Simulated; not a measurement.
# Y2Os4Si4, PBE: a self-consistent calculation at fixed positions

Program: an electronic-structure code (development build), plane waves with its own PAW datasets. The cell is strained, with displaced atoms. It was generated, and needn't be a real material.

## Input

Lengths are in Å, energies in eV and positions fractional. Keys for the starting density, mixing and convergence are left out.

```yaml
crystal:
  lattice:
    - [-2.08127, 6.472169, 4.784025]
    - [3.981685, -0.038529, -0.027852]
    - [2.004212, 2.189488, -4.858]
  atoms:
    - { symbol: "Y", position: [0.998364, 0.014427, 0.048495] }
    - { symbol: "Y", position: [0.489596, 0.999432, 0.471927] }
    - { symbol: Os, position: [0.371777, 0.266236, 0.857772] }
    - { symbol: Os, position: [0.862438, 0.297545, 0.353387] }
    - { symbol: Os, position: [0.111325, 0.749008, 0.605798] }
    - { symbol: Os, position: [0.66651, 0.723312, 0.117998] }
    - { symbol: Si, position: [0.175335, 0.386953, 0.4259] }
    - { symbol: Si, position: [0.706582, 0.492943, 0.844185] }
    - { symbol: Si, position: [0.277672, 0.606078, 0.046337] }
    - { symbol: Si, position: [0.847504, 0.699209, 0.570483] }
kpoints:
  mp_grid: { grid: [3, 5, 4], shift: [0.0, 0.5, 0.0] }
magnetization:
  spin_polarized: false
scf:
  occupations: { method: fermi_dirac }
  lower_state_search: "off"
hamiltonian:
  pseudopotentials: { kind: paw }
  xc: pbe
basis:
  ecutwfc: 420
```

## Result

- Free energy: -55780.7803 eV per cell, -5578.0780 eV per atom (its zero depends on the PAW datasets)
- Energy extrapolated to zero smearing: -55780.6839 eV per cell
- Valence electrons: 102
- k-points at the start of the run: 31
- Spin: not polarised

Electrons near each atom are the smooth valence density's integral over a sphere (radii in Å: Y 1.40, Os 1.40, Si 1.40). The spheres may overlap, only waves up to 11 Å⁻¹ are summed, and the values aren't ionic charges.

| Atom | Electrons |
|---|---|
| Y 1 | 9.10 |
| Y 2 | 8.86 |
| Os 3 | 14.90 |
| Os 4 | 15.33 |
| Os 5 | 15.44 |
| Os 6 | 15.10 |
| Si 7 | 4.27 |
| Si 8 | 4.13 |
| Si 9 | 3.89 |
| Si 10 | 4.93 |

Long-wave Fourier components of the smooth valence density, as its integral over the cell times exp(-iG·r), in electrons:

| h k l | d, Å | Re | Im |
|---|---|---|---|
| 1 0 0 | 7.849 | 5.25 | 2.97 |
| 0 0 1 | 5.208 | -1.34 | -3.49 |
| 1 0 -1 | 4.825 | -33.4 | 7.16 |
| 1 0 1 | 3.977 | 11.2 | -1.48 |
| 2 0 0 | 3.924 | 2.37 | 2.53 |
| 1 -1 -1 | 3.698 | 15.6 | 0.42 |
| 0 1 0 | 3.662 | 1.76 | 1.37 |
| 1 -1 0 | 3.576 | 2.77 | -6.45 |
| 0 1 1 | 3.544 | -1.13 | -2.11 |
| 2 0 -1 | 3.502 | -5.66 | -1.19 |
| 2 -1 -1 | 3.177 | -2.25 | 11.4 |
| 1 1 0 | 3.110 | -3.31 | 0.14 |
| 2 -1 0 | 2.958 | -18.4 | 1.40 |
| 1 1 1 | 2.904 | -21.9 | -2.15 |

This state isn't known to be the ground state.
